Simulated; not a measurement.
# ZnSe4Al2, PBE with spin-orbit coupling: a self-consistent calculation at fixed positions

Program: an electronic-structure code (development build), plane waves with its own PAW datasets. The cell is a crystal's, with a point defect. It was generated, and needn't be a real material.

## Input

Lengths are in Å, energies in eV and positions fractional. Keys for the starting density, mixing and convergence are left out.

```yaml
crystal:
  lattice:
    - [-0.031756, 5.681763, 0.101148]
    - [5.809399, -0.031756, -0.128212]
    - [3.015799, 2.72483, -5.539756]
  atoms:
    - { symbol: Zn, position: [0.997459, 0.98669, 0.018409] }
    - { symbol: Se, position: [0.767531, 0.232651, 0.490351] }
    - { symbol: Se, position: [0.379751, 0.395726, 0.733477] }
    - { symbol: Al, position: [0.606259, 0.121975, 0.274104] }
    - { symbol: Se, position: [0.884069, 0.881206, 0.730322] }
    - { symbol: Se, position: [0.132009, 0.610064, 0.245995] }
    - { symbol: Al, position: [0.496156, 0.500425, 0.997235] }
kpoints:
  mp_grid: { grid: [4, 4, 3], shift: [0.5, 0.5, 0.5] }
magnetization:
  noncollinear: true
  spin_orbit: true
scf:
  occupations: { method: gaussian, width: 0.2028 }
hamiltonian:
  pseudopotentials: { kind: paw_fr }
  xc: pbe
basis:
  ecutwfc: 420
```

## Result

- Free energy: -26270.3476 eV per cell, -3752.9068 eV per atom (its zero depends on the PAW datasets)
- Energy extrapolated to zero smearing: -26270.3092 eV per cell
- Valence electrons: 82
- k-points at the start of the run: 24
- Spin: spinor wavefunctions, with every site's spin moment under 0.01 μB

Electrons near each atom are the smooth valence density's integral over a sphere (radii in Å: Zn 1.40, Se 1.40, Al 1.40). The spheres may overlap, only waves up to 11 Å⁻¹ are summed, and the values aren't ionic charges.

| Atom | Electrons |
|---|---|
| Zn 1 | 11.22 |
| Se 2 | 15.21 |
| Se 3 | 14.96 |
| Al 4 | 2.08 |
| Se 5 | 15.10 |
| Se 6 | 15.10 |
| Al 7 | 2.18 |

Long-wave Fourier components of the smooth valence density, as its integral over the cell times exp(-iG·r), in electrons:

| h k l | d, Å | Re | Im |
|---|---|---|---|
| 0 0 1 | 5.519 | -4.68 | 10.0 |
| 0 1 1 | 5.235 | 12.7 | 21.8 |
| 1 0 0 | 5.124 | 18.4 | 4.28 |
| 0 1 0 | 5.046 | -0.14 | -4.14 |
| 1 0 1 | 4.978 | -0.59 | -22.9 |
| 1 -1 0 | 4.079 | 10.1 | 4.86 |
| 1 1 1 | 4.040 | -13.4 | 0.34 |
| 1 -1 -1 | 3.374 | 17.3 | -38.1 |
| 1 1 2 | 3.269 | 23.9 | -34.6 |
| 1 1 0 | 3.251 | 23.1 | 35.9 |
| 1 -1 1 | 3.195 | 18.0 | 30.7 |
| 0 1 2 | 3.173 | 20.4 | -19.2 |
| 1 0 -1 | 3.139 | 13.6 | -3.22 |
| 0 1 -1 | 3.047 | 1.15 | 5.02 |

This state isn't known to be the ground state.
